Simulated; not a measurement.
# Ag2AsKP4, r2SCAN0: a self-consistent calculation at fixed positions

Program: an electronic-structure code (development build), plane waves with its own PAW datasets. The cell is a known structure type with other elements put in, at an estimated volume. It was generated, and needn't be a real material.

## Input

Lengths are in Å, energies in eV and positions fractional. Keys for the starting density, mixing and convergence are left out.

```yaml
crystal:
  lattice:
    - [-3.229073, 3.229073, 3.873597]
    - [3.229073, -3.229073, 3.873597]
    - [3.229073, 3.229073, -3.873597]
  atoms:
    - { symbol: Ag, position: [0.25, 0.75, 0.5] }
    - { symbol: Ag, position: [0.75, 0.25, 0.5] }
    - { symbol: As, position: [0.0, 0.0, 0.0] }
    - { symbol: K, position: [0.5, 0.5, 0.0] }
    - { symbol: P, position: [0.0315, 0.6965, 0.0] }
    - { symbol: P, position: [0.3035, 0.3035, 0.335] }
    - { symbol: P, position: [0.6965, 0.0315, 0.0] }
    - { symbol: P, position: [0.9685, 0.9685, 0.665] }
kpoints:
  mp_grid: { grid: [2, 2, 3], shift: [0, 0, 0] }
magnetization:
  spin_polarized: false
scf:
  occupations: { method: fermi_dirac, width: 0.0495 }
hamiltonian:
  pseudopotentials: { kind: paw }
  xc: r2scan0
basis:
  ecutwfc: 500
```

## Result

The hybrid ran on the mesh above. Its free energy and density were then corrected to a 4×4×4 mesh, by adding the change that an r2SCAN run showed between the two meshes.

- Free energy: -24638.2209 eV per cell, -3079.7776 eV per atom (its zero depends on the PAW datasets)
- Valence electrons: 82
- k-points at the start of the run: 6
- Spin: not polarised

Electrons near each atom are the smooth valence density's integral over a sphere (radii in Å: Ag 1.40, As 1.40, K 1.40, P 1.39). The spheres may overlap, only waves up to 11 Å⁻¹ are summed, and the values aren't ionic charges.

| Atom | Electrons |
|---|---|
| Ag 1 | 18.11 |
| Ag 2 | 18.11 |
| As 3 | 16.62 |
| K 4 | 7.90 |
| P 5 | 5.23 |
| P 6 | 5.24 |
| P 7 | 5.23 |
| P 8 | 5.24 |

Long-wave Fourier components of the smooth valence density, as its integral over the cell times exp(-iG·r), in electrons:

| h k l | d, Å | Re | Im |
|---|---|---|---|
| 1 0 -1 | 4.961 | 10.2 | -0.01 |
| 0 1 0 | 4.961 | 10.2 | -0.01 |
| 0 1 -1 | 4.961 | 10.2 | -0.01 |
| 1 0 0 | 4.961 | 10.2 | -0.01 |
| 1 -1 0 | 4.567 | -9.20 | 0.00 |
| 0 0 1 | 4.567 | -9.25 | 0.00 |
| 1 1 -1 | 3.874 | -13.1 | 0.00 |
| 1 -1 -1 | 3.229 | 38.3 | 0.00 |
| 1 -1 1 | 3.229 | 38.3 | 0.00 |
| 0 2 -1 | 2.954 | 39.7 | -5.15 |
| 1 1 0 | 2.954 | 39.7 | 5.15 |
| 1 1 -2 | 2.954 | 39.7 | 5.14 |
| 2 0 -1 | 2.954 | 39.7 | -5.15 |
| 0 1 1 | 2.706 | 3.97 | 3.12 |

This state isn't known to be the ground state.
